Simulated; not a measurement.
# Cu2Fe2S4Si, r2SCAN: a self-consistent calculation at fixed positions

Program: an electronic-structure code (development build), plane waves with its own PAW datasets. The cell is a crystal's, with a point defect. It was generated, and needn't be a real material.

## Input

Lengths are in Å, energies in eV and positions fractional. Keys for the starting density, mixing and convergence are left out.

```yaml
crystal:
  lattice:
    - [5.514824, 0.016988, -0.012807]
    - [0.016988, 5.548972, -0.018386]
    - [-0.012623, -0.01812, 5.502251]
  atoms:
    - { symbol: Cu, position: [0.99034, 0.00765, 0.97783] }
    - { symbol: Cu, position: [0.484561, 0.460105, 0.030178] }
    - { symbol: Fe, position: [0.547898, 0.97551, 0.497475] }
    - { symbol: Fe, position: [0.030042, 0.539374, 0.500035] }
    - { symbol: S, position: [0.230913, 0.227288, 0.174877] }
    - { symbol: S, position: [0.224148, 0.7754, 0.864607] }
    - { symbol: S, position: [0.742883, 0.734255, 0.249327] }
    - { symbol: S, position: [0.753276, 0.268378, 0.830641] }
    - { symbol: Si, position: [0.997019, 0.039475, 0.543777] }
kpoints:
  mp_grid: { grid: [3, 3, 3], shift: [0.5, 0.0, 0.5] }
magnetization:
  spin_polarized: false
scf:
  occupations: { method: cold, width: 0.0273 }
  lower_state_search: "off"
hamiltonian:
  pseudopotentials: { kind: paw }
  xc: r2scan
basis:
  ecutwfc: 500
```

## Result

- Free energy: -26490.6642 eV per cell, -2943.4071 eV per atom (its zero depends on the PAW datasets)
- Energy extrapolated to zero smearing: -26490.6639 eV per cell
- Valence electrons: 98
- k-points at the start of the run: 14
- Spin: not polarised

Electrons near each atom are the smooth valence density's integral over a sphere (radii in Å: Cu 1.40, Fe 1.40, S 1.32, Si 1.40). The spheres may overlap, only waves up to 11 Å⁻¹ are summed, and the values aren't ionic charges.

| Atom | Electrons |
|---|---|
| Cu 1 | 19.68 |
| Cu 2 | 18.95 |
| Fe 3 | 15.33 |
| Fe 4 | 15.18 |
| S 5 | 5.55 |
| S 6 | 5.63 |
| S 7 | 5.42 |
| S 8 | 5.55 |
| Si 9 | 3.17 |

Long-wave Fourier components of the smooth valence density, as its integral over the cell times exp(-iG·r), in electrons:

| h k l | d, Å | Re | Im |
|---|---|---|---|
| 0 1 0 | 5.549 | 3.79 | -0.11 |
| 1 0 0 | 5.515 | 4.29 | 1.12 |
| 0 0 1 | 5.502 | 10.7 | -1.63 |
| 1 1 0 | 3.924 | 8.50 | 10.7 |
| 0 1 -1 | 3.920 | -1.23 | -15.8 |
| 1 0 -1 | 3.904 | -0.82 | -10.6 |
| 1 -1 0 | 3.900 | 9.15 | 2.84 |
| 0 1 1 | 3.894 | -0.52 | -5.02 |
| 1 0 1 | 3.886 | -1.64 | 1.86 |
| 1 1 -1 | 3.207 | 51.5 | -11.8 |
| 1 -1 1 | 3.184 | 48.5 | -16.4 |
| 1 1 1 | 3.183 | 51.9 | 8.15 |
| 1 -1 -1 | 3.179 | 48.4 | 3.93 |
| 0 2 0 | 2.774 | 38.2 | 3.37 |

This state isn't known to be the ground state.
